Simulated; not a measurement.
# Pd2LaAl3, PBE: a self-consistent calculation at fixed positions

Program: an electronic-structure code (development build), plane waves with its own PAW datasets. The cell is strained, with displaced atoms. It was generated, and needn't be a real material.

## Input

Lengths are in Å, energies in eV and positions fractional. Keys for the starting density, mixing and convergence are left out.

```yaml
crystal:
  lattice:
    - [5.413462, -0.047789, 0.059264]
    - [-2.748118, 4.921725, 0.023161]
    - [0.045476, 0.046778, 4.296278]
  atoms:
    - { symbol: Pd, position: [0.313616, 0.635434, 0.026628] }
    - { symbol: Pd, position: [0.618209, 0.297459, 0.990529] }
    - { symbol: La, position: [0.008384, 0.968583, 0.991778] }
    - { symbol: Al, position: [0.513575, 0.008601, 0.487026] }
    - { symbol: Al, position: [0.471669, 0.48595, 0.541404] }
    - { symbol: Al, position: [0.98965, 0.461307, 0.541249] }
kpoints:
  mp_grid: { grid: [4, 4, 4], shift: [0.5, 0.0, 0.0] }
magnetization:
  spin_polarized: true
scf:
  occupations: { method: gaussian, width: 0.1115 }
hamiltonian:
  pseudopotentials: { kind: paw }
  xc: pbe
basis:
  ecutwfc: 420
```

## Result

- Free energy: -21812.7706 eV per cell, -3635.4618 eV per atom (its zero depends on the PAW datasets)
- Energy extrapolated to zero smearing: -21812.7609 eV per cell
- Valence electrons: 56
- k-points at the start of the run: 32
- Spin: collinear, with every site's spin moment under 0.01 μB

Electrons near each atom are the smooth valence density's integral over a sphere (radii in Å: Pd 1.40, La 1.40, Al 1.40). The spheres may overlap, only waves up to 11 Å⁻¹ are summed, and the values aren't ionic charges.

| Atom | Electrons |
|---|---|
| Pd 1 | 17.42 |
| Pd 2 | 17.46 |
| La 3 | 8.23 |
| Al 4 | 2.20 |
| Al 5 | 2.28 |
| Al 6 | 2.25 |

Long-wave Fourier components of the smooth valence density, as the integral over the cell of the density times exp(-iG·r), in electrons:

| h k l | d, Å | Re | Im |
|---|---|---|---|
| 0 1 0 | 4.896 | -8.99 | -2.34 |
| 1 -1 0 | 4.772 | -7.75 | -1.29 |
| 1 0 0 | 4.702 | -11.4 | -4.09 |
| 0 0 1 | 4.295 | 31.1 | -0.61 |
| 0 1 1 | 3.264 | -4.29 | -0.52 |
| 1 0 1 | 3.219 | -11.0 | -2.58 |
| 1 -1 1 | 3.206 | -3.07 | -0.63 |
| 0 1 -1 | 3.194 | -8.87 | -2.41 |
| 1 -1 -1 | 3.179 | -8.11 | -2.31 |
| 1 0 -1 | 3.125 | -6.34 | -3.55 |
| 1 -2 0 | 2.817 | 24.3 | -6.26 |
| 1 1 0 | 2.774 | 22.8 | 9.50 |
| 2 -1 0 | 2.706 | 23.3 | 3.50 |
| 0 2 0 | 2.448 | -6.56 | -3.11 |

This state isn't known to be the ground state.
